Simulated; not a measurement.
# Rb2Au2Se2, PBE: a self-consistent calculation at fixed positions

Program: an electronic-structure code (development build), plane waves with its own PAW datasets. The cell is a known structure type with other elements put in, then strained and with its atoms displaced. It was generated, and needn't be a real material.

## Input

Lengths are in Å, energies in eV and positions fractional. Keys for the starting density, mixing and convergence are left out.

```yaml
crystal:
  lattice:
    - [3.358843, 4.181519, -0.059272]
    - [3.414789, -4.227266, -0.000418]
    - [0.059303, 0.047814, -6.744613]
  atoms:
    - { symbol: Rb, position: [0.380896, 0.606126, 0.702081] }
    - { symbol: Rb, position: [0.618129, 0.395647, 0.262886] }
    - { symbol: Au, position: [0.020729, 0.999147, 0.950403] }
    - { symbol: Au, position: [0.018115, 0.008881, 0.487569] }
    - { symbol: Se, position: [0.770607, 0.243079, 0.778597] }
    - { symbol: Se, position: [0.159969, 0.781418, 0.263572] }
kpoints:
  mp_grid: { grid: [4, 4, 3], shift: [0.0, 0.5, 0.5] }
magnetization:
  spin_polarized: false
scf:
  occupations: { method: methfessel_paxton, width: 0.1385 }
  lower_state_search: "off"
hamiltonian:
  pseudopotentials: { kind: paw }
  xc: pbe
basis:
  ecutwfc: 420
```

## Result

- Free energy: -43774.7924 eV per cell, -7295.7987 eV per atom (its zero depends on the PAW datasets)
- Energy extrapolated to zero smearing: -43774.7924 eV per cell
- Valence electrons: 88
- k-points at the start of the run: 24
- Spin: not polarised

Electrons near each atom are the smooth valence density's integral over a sphere (radii in Å: Rb 1.40, Au 1.40, Se 1.40). The spheres may overlap, only waves up to 11 Å⁻¹ are summed, and the values aren't ionic charges.

| Atom | Electrons |
|---|---|
| Rb 1 | 7.47 |
| Rb 2 | 7.47 |
| Au 3 | 17.83 |
| Au 4 | 17.98 |
| Se 5 | 15.06 |
| Se 6 | 15.36 |

Long-wave Fourier components of the smooth valence density, as the integral over the cell of the density times exp(-iG·r), in electrons:

| h k l | d, Å | Re | Im |
|---|---|---|---|
| 0 0 1 | 6.743 | -2.18 | 3.46 |
| 0 1 0 | 5.309 | 25.1 | -1.04 |
| 1 0 0 | 5.239 | 31.4 | -1.84 |
| 1 -1 0 | 4.204 | 8.74 | -9.62 |
| 1 0 1 | 4.184 | -14.8 | 2.20 |
| 0 1 1 | 4.182 | 19.4 | -1.70 |
| 0 1 -1 | 4.162 | -17.4 | -4.88 |
| 1 0 -1 | 4.093 | 16.0 | 5.65 |
| 1 -1 1 | 3.590 | -21.9 | -1.09 |
| 1 -1 -1 | 3.545 | 17.0 | -0.79 |
| 1 1 0 | 3.386 | 57.3 | -0.62 |
| 0 0 2 | 3.372 | -8.07 | 13.7 |
| 1 1 1 | 3.048 | 3.43 | 3.04 |
| 1 1 -1 | 3.005 | -5.39 | -3.01 |

This state isn't known to be the ground state.
